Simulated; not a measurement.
# Cd4O6Rb4, r2SCAN: a self-consistent calculation at fixed positions

Program: an electronic-structure code (development build), plane waves with its own PAW datasets. The cell is disordered. It was generated, and needn't be a real material.

## Input

Lengths are in Å, energies in eV and positions fractional. Keys for the starting density, mixing and convergence are left out.

```yaml
crystal:
  lattice:
    - [5.944773, 0.808312, 0.296969]
    - [-1.398009, 6.446771, -0.403053]
    - [0.75135, 0.001117, 7.26908]
  atoms:
    - { symbol: Cd, position: [0.062129, 0.094667, 0.06805] }
    - { symbol: Cd, position: [0.253613, 0.59736, 0.804702] }
    - { symbol: Cd, position: [0.432689, 0.386138, 0.196147] }
    - { symbol: Cd, position: [0.075342, 0.780084, 0.549317] }
    - { symbol: O, position: [0.233685, 0.712533, 0.238384] }
    - { symbol: O, position: [0.457831, 0.0181, 0.155714] }
    - { symbol: O, position: [0.719368, 0.201677, 0.071782] }
    - { symbol: O, position: [0.988411, 0.560796, 0.317911] }
    - { symbol: Rb, position: [0.600165, 0.786604, 0.41706] }
    - { symbol: Rb, position: [0.495814, 0.188428, 0.779459] }
    - { symbol: Rb, position: [0.728979, 0.74882, 0.917323] }
    - { symbol: Rb, position: [0.049984, 0.249478, 0.514549] }
    - { symbol: O, position: [0.724858, 0.402637, 0.364357] }
    - { symbol: O, position: [0.804301, 0.457381, 0.130635] }
kpoints:
  mp_grid: { grid: [3, 3, 3], shift: [0.0, 0.5, 0.5] }
magnetization:
  spin_polarized: false
scf:
  occupations: { method: fermi_dirac, width: 0.0127 }
  lower_state_search: "off"
hamiltonian:
  pseudopotentials: { kind: paw }
  xc: r2scan
basis:
  ecutwfc: 500
```

## Result

- Free energy: -49577.9630 eV per cell, -3541.2831 eV per atom (its zero depends on the PAW datasets)
- Energy extrapolated to zero smearing: -49577.9613 eV per cell
- Valence electrons: 152
- k-points at the start of the run: 14
- Spin: not polarised

Electrons near each atom are the smooth valence density's integral over a sphere (radii in Å: Cd 1.40, O 0.95, Rb 1.40). The spheres may overlap, only waves up to 11 Å⁻¹ are summed, and the values aren't ionic charges.

| Atom | Electrons |
|---|---|
| Cd 1 | 18.66 |
| Cd 2 | 18.77 |
| Cd 3 | 18.74 |
| Cd 4 | 18.88 |
| O 5 | 5.44 |
| O 6 | 5.42 |
| O 7 | 5.49 |
| O 8 | 5.47 |
| Rb 9 | 7.55 |
| Rb 10 | 7.53 |
| Rb 11 | 7.54 |
| Rb 12 | 7.54 |
| O 13 | 5.49 |
| O 14 | 5.44 |

Long-wave Fourier components of the smooth valence density, as the integral over the cell of the density times exp(-iG·r), in electrons:

| h k l | d, Å | Re | Im |
|---|---|---|---|
| 0 0 1 | 7.206 | 12.0 | -20.8 |
| 0 1 0 | 6.571 | -15.0 | 3.54 |
| 1 0 0 | 5.923 | 9.31 | -21.8 |
| 0 1 -1 | 5.037 | 27.4 | -27.5 |
| 1 0 1 | 4.941 | -1.16 | 8.51 |
| 0 1 1 | 4.692 | -15.3 | -20.2 |
| 1 -1 0 | 4.561 | 0.67 | -9.13 |
| 1 0 -1 | 4.281 | -24.0 | -6.75 |
| 1 1 0 | 4.255 | 23.4 | 18.1 |
| 1 -1 1 | 4.169 | 2.09 | -0.19 |
| 1 1 1 | 3.761 | -11.3 | -7.04 |
| 0 0 2 | 3.603 | -3.63 | -15.7 |
| 1 -1 -1 | 3.600 | 26.6 | 20.9 |
| 1 1 -1 | 3.574 | 20.3 | -4.75 |

This state isn't known to be the ground state.
